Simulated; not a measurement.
# NaBiBa2Br6, a composed functional: a self-consistent calculation at fixed positions

Program: an electronic-structure code (development build), plane waves with its own PAW datasets. The cell is a known structure type with other elements put in, then strained and with its atoms displaced. It was generated, and needn't be a real material.

## Input

Lengths are in Å, energies in eV and positions fractional. Keys for the starting density, mixing and convergence are left out.

```yaml
crystal:
  lattice:
    - [0.018835, 5.538325, 5.492347]
    - [5.558388, 0.005485, 5.505698]
    - [5.574327, 5.567615, -0.010454]
  atoms:
    - { symbol: Na, position: [0.001493, 0.036754, 0.983025] }
    - { symbol: Bi, position: [0.501684, 0.514313, 0.435665] }
    - { symbol: Ba, position: [0.278757, 0.245088, 0.238331] }
    - { symbol: Ba, position: [0.773528, 0.768283, 0.713907] }
    - { symbol: Br, position: [0.774011, 0.243999, 0.247876] }
    - { symbol: Br, position: [0.251635, 0.729898, 0.237428] }
    - { symbol: Br, position: [0.227008, 0.78392, 0.763154] }
    - { symbol: Br, position: [0.730853, 0.233286, 0.805252] }
    - { symbol: Br, position: [0.207833, 0.2444, 0.805571] }
    - { symbol: Br, position: [0.762505, 0.739431, 0.259113] }
kpoints:
  mp_grid: { grid: [3, 3, 3], shift: [0.0, 0.0, 0.0] }
magnetization:
  spin_polarized: false
scf:
  occupations: { method: fermi_dirac, width: 0.0111 }
  lower_state_search: "off"
hamiltonian:
  pseudopotentials: { kind: paw }
  xc: { exchange: { slater: 0.22, rpbe: 0.78 }, correlation: pbesol }
basis:
  ecutwfc: 420
```

## Result

- Free energy: -42259.3579 eV per cell, -4225.9358 eV per atom (its zero depends on the PAW datasets)
- Energy extrapolated to zero smearing: -42259.3552 eV per cell
- Valence electrons: 86
- k-points at the start of the run: 14
- Spin: not polarised

Electrons near each atom are the smooth valence density's integral over a sphere (radii in Å: Na 1.40, Bi 1.40, Ba 1.40, Br 1.40). The spheres may overlap, only waves up to 11 Å⁻¹ are summed, and the values aren't ionic charges.

| Atom | Electrons |
|---|---|
| Na 1 | 8.76 |
| Bi 2 | 12.90 |
| Ba 3 | 7.26 |
| Ba 4 | 7.26 |
| Br 5 | 6.17 |
| Br 6 | 6.18 |
| Br 7 | 6.08 |
| Br 8 | 6.10 |
| Br 9 | 6.15 |
| Br 10 | 6.11 |

Long-wave Fourier components of the smooth valence density, as its integral over the cell times exp(-iG·r), in electrons:

| h k l | d, Å | Re | Im |
|---|---|---|---|
| 0 0 1 | 6.415 | 0.09 | -4.77 |
| 1 1 1 | 6.399 | -1.40 | -4.76 |
| 0 1 0 | 6.391 | -2.40 | -0.98 |
| 1 0 0 | 6.370 | -1.76 | 0.20 |
| 0 1 1 | 5.557 | 16.8 | 0.67 |
| 1 0 1 | 5.550 | 16.8 | 4.81 |
| 1 1 0 | 5.504 | 17.5 | -0.95 |
| 1 1 2 | 3.939 | 16.6 | 7.20 |
| 0 1 -1 | 3.917 | 17.5 | -13.7 |
| 1 -1 0 | 3.915 | 18.8 | 1.34 |
| 1 2 1 | 3.912 | 17.9 | 1.64 |
| 1 0 -1 | 3.909 | 17.7 | -8.99 |
| 2 1 1 | 3.900 | 18.0 | -2.47 |
| 1 0 2 | 3.354 | 0.02 | -4.26 |

This state isn't known to be the ground state.
